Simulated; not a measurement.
# C3NH9, r2SCAN: a self-consistent calculation at fixed positions

Program: an electronic-structure code (development build), plane waves with its own PAW datasets. The system is an isolated atom, molecule or cluster in a periodic box.

## Input

Lengths are in Å, energies in eV and positions fractional. Keys for the starting density, mixing and convergence are left out.

```yaml
crystal:
  lattice:
    - [15.214324, 0.0, 0.0]
    - [0.0, 15.878797, 0.0]
    - [0.0, 0.0, 14.612373]
  atoms:
    - { symbol: C, position: [0.503297488, 0.590429425, 0.549041503] }
    - { symbol: "N", position: [0.557032668, 0.517789487, 0.526019077] }
    - { symbol: C, position: [0.51616491, 0.472379006, 0.455786338] }
    - { symbol: C, position: [0.435544492, 0.420980054, 0.490247731] }
    - { symbol: H, position: [0.530670551, 0.624239557, 0.598764216] }
    - { symbol: H, position: [0.496879781, 0.630765049, 0.486121633] }
    - { symbol: H, position: [0.43621831, 0.568604687, 0.56706581] }
    - { symbol: H, position: [0.614639004, 0.538759101, 0.501637019] }
    - { symbol: H, position: [0.560894111, 0.424713006, 0.427927596] }
    - { symbol: H, position: [0.497005742, 0.511385686, 0.401235784] }
    - { symbol: H, position: [0.447815724, 0.40350804, 0.557077694] }
    - { symbol: H, position: [0.421680161, 0.369234951, 0.444913613] }
    - { symbol: H, position: [0.385360996, 0.464798491, 0.492488443] }
kpoints:
  mp_grid: { grid: [1, 1, 1], shift: [0.0, 0.0, 0.0] }
magnetization:
  spin_polarized: false
scf:
  occupations: { method: fixed }
  lower_state_search: "off"
hamiltonian:
  pseudopotentials: { kind: paw }
  xc: r2scan
basis:
  ecutwfc: 500
```

## Result

- Free energy: -1284.5825 eV per cell, -98.8140 eV per atom (its zero depends on the PAW datasets)
- Valence electrons: 26
- k-points at the start of the run: 1
- Spin: not polarised

Electrons near each atom are the smooth valence density's integral over a sphere (radii in Å: C 1.06, N 1.02, H 0.66). The spheres may overlap, only waves up to 11 Å⁻¹ are summed, and the values aren't ionic charges.

| Atom | Electrons |
|---|---|
| C 1 | 4.79 |
| N 2 | 5.63 |
| C 3 | 4.89 |
| C 4 | 4.76 |
| H 5 | 1.02 |
| H 6 | 0.86 |
| H 7 | 0.86 |
| H 8 | 1.01 |
| H 9 | 0.89 |
| H 10 | 0.95 |
| H 11 | 0.96 |
| H 12 | 0.89 |
| H 13 | 0.96 |

Long-wave Fourier components of the smooth valence density, as its integral over the cell times exp(-iG·r), in electrons:

| h k l | d, Å | Re | Im |
|---|---|---|---|
| 0 1 0 | 15.879 | -23.0 | 0.24 |
| 1 0 0 | 15.214 | -24.1 | 0.01 |
| 0 0 1 | 14.612 | -24.4 | 0.60 |
| 1 1 0 | 10.986 | 19.9 | -0.79 |
| 1 -1 0 | 10.986 | 22.8 | 0.15 |
| 0 1 1 | 10.752 | 20.0 | -0.48 |
| 0 1 -1 | 10.752 | 23.3 | 0.26 |
| 1 0 1 | 10.539 | 22.3 | -0.55 |
| 1 0 -1 | 10.539 | 22.8 | 0.60 |
| 1 1 1 | 8.781 | -16.8 | 0.91 |
| 1 1 -1 | 8.781 | -20.3 | 0.31 |
| 1 -1 1 | 8.781 | -22.8 | 0.33 |
| 1 -1 -1 | 8.781 | -20.0 | -0.43 |
| 0 2 0 | 7.939 | 15.7 | -0.10 |

This state isn't known to be the ground state.
